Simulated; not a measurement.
# F6YCs2Na, PBE: a self-consistent calculation at fixed positions

Program: an electronic-structure code (development build), plane waves with its own PAW datasets. The cell is strained, with displaced atoms. It was generated, and needn't be a real material.

## Input

Lengths are in Å, energies in eV and positions fractional. Keys for the starting density, mixing and convergence are left out.

```yaml
crystal:
  lattice:
    - [0.021414, 4.781744, 4.582282]
    - [4.54494, 0.090844, 4.512852]
    - [4.429432, 4.596805, 0.206352]
  atoms:
    - { symbol: F, position: [0.756719, 0.269236, 0.242732] }
    - { symbol: F, position: [0.267784, 0.753463, 0.239391] }
    - { symbol: F, position: [0.253084, 0.744117, 0.762783] }
    - { symbol: F, position: [0.764793, 0.238982, 0.736919] }
    - { symbol: F, position: [0.255974, 0.255943, 0.728475] }
    - { symbol: F, position: [0.746751, 0.745901, 0.257372] }
    - { symbol: "Y", position: [0.004893, 0.00151, 0.006972] }
    - { symbol: Cs, position: [0.245675, 0.238103, 0.248071] }
    - { symbol: Cs, position: [0.764267, 0.738031, 0.755793] }
    - { symbol: Na, position: [0.508007, 0.492297, 0.485855] }
kpoints:
  mp_grid: { grid: [4, 4, 4], shift: [0.0, 0.5, 0.0] }
magnetization:
  spin_polarized: false
scf:
  occupations: { method: fermi_dirac }
  lower_state_search: "off"
hamiltonian:
  pseudopotentials: { kind: paw }
  xc: pbe
basis:
  ecutwfc: 420
```

## Result

- Free energy: -21542.7791 eV per cell, -2154.2779 eV per atom (its zero depends on the PAW datasets)
- Energy extrapolated to zero smearing: -21542.7791 eV per cell
- Valence electrons: 80
- k-points at the start of the run: 32
- Spin: not polarised

Electrons near each atom are the smooth valence density's integral over a sphere (radii in Å: F 0.96, Y 1.40, Cs 1.40, Na 1.40). The spheres may overlap, only waves up to 11 Å⁻¹ are summed, and the values aren't ionic charges.

| Atom | Electrons |
|---|---|
| F 1 | 6.71 |
| F 2 | 6.69 |
| F 3 | 6.70 |
| F 4 | 6.68 |
| F 5 | 6.70 |
| F 6 | 6.70 |
| Y 7 | 8.81 |
| Cs 8 | 6.71 |
| Cs 9 | 6.71 |
| Na 10 | 8.58 |

Long-wave Fourier components of the smooth valence density, as its integral over the cell times exp(-iG·r), in electrons:

| h k l | d, Å | Re | Im |
|---|---|---|---|
| 1 1 1 | 5.340 | -1.65 | -1.30 |
| 1 0 0 | 5.300 | 0.48 | 0.14 |
| 0 1 0 | 5.200 | -0.77 | -0.39 |
| 0 0 1 | 5.023 | -0.17 | -1.09 |
| 1 0 1 | 4.636 | 17.1 | 0.41 |
| 0 1 1 | 4.474 | 17.0 | 2.51 |
| 1 1 0 | 4.437 | 17.1 | -2.52 |
| 2 1 1 | 3.308 | 8.10 | -0.83 |
| 1 -1 0 | 3.256 | 8.05 | -0.25 |
| 1 2 1 | 3.201 | 7.70 | 2.58 |
| 1 1 2 | 3.185 | 7.52 | 1.90 |
| 0 1 -1 | 3.112 | 7.35 | 1.33 |
| 1 0 -1 | 3.102 | 7.21 | -2.25 |
| 2 0 1 | 2.833 | -2.14 | -0.36 |

This state isn't known to be the ground state.
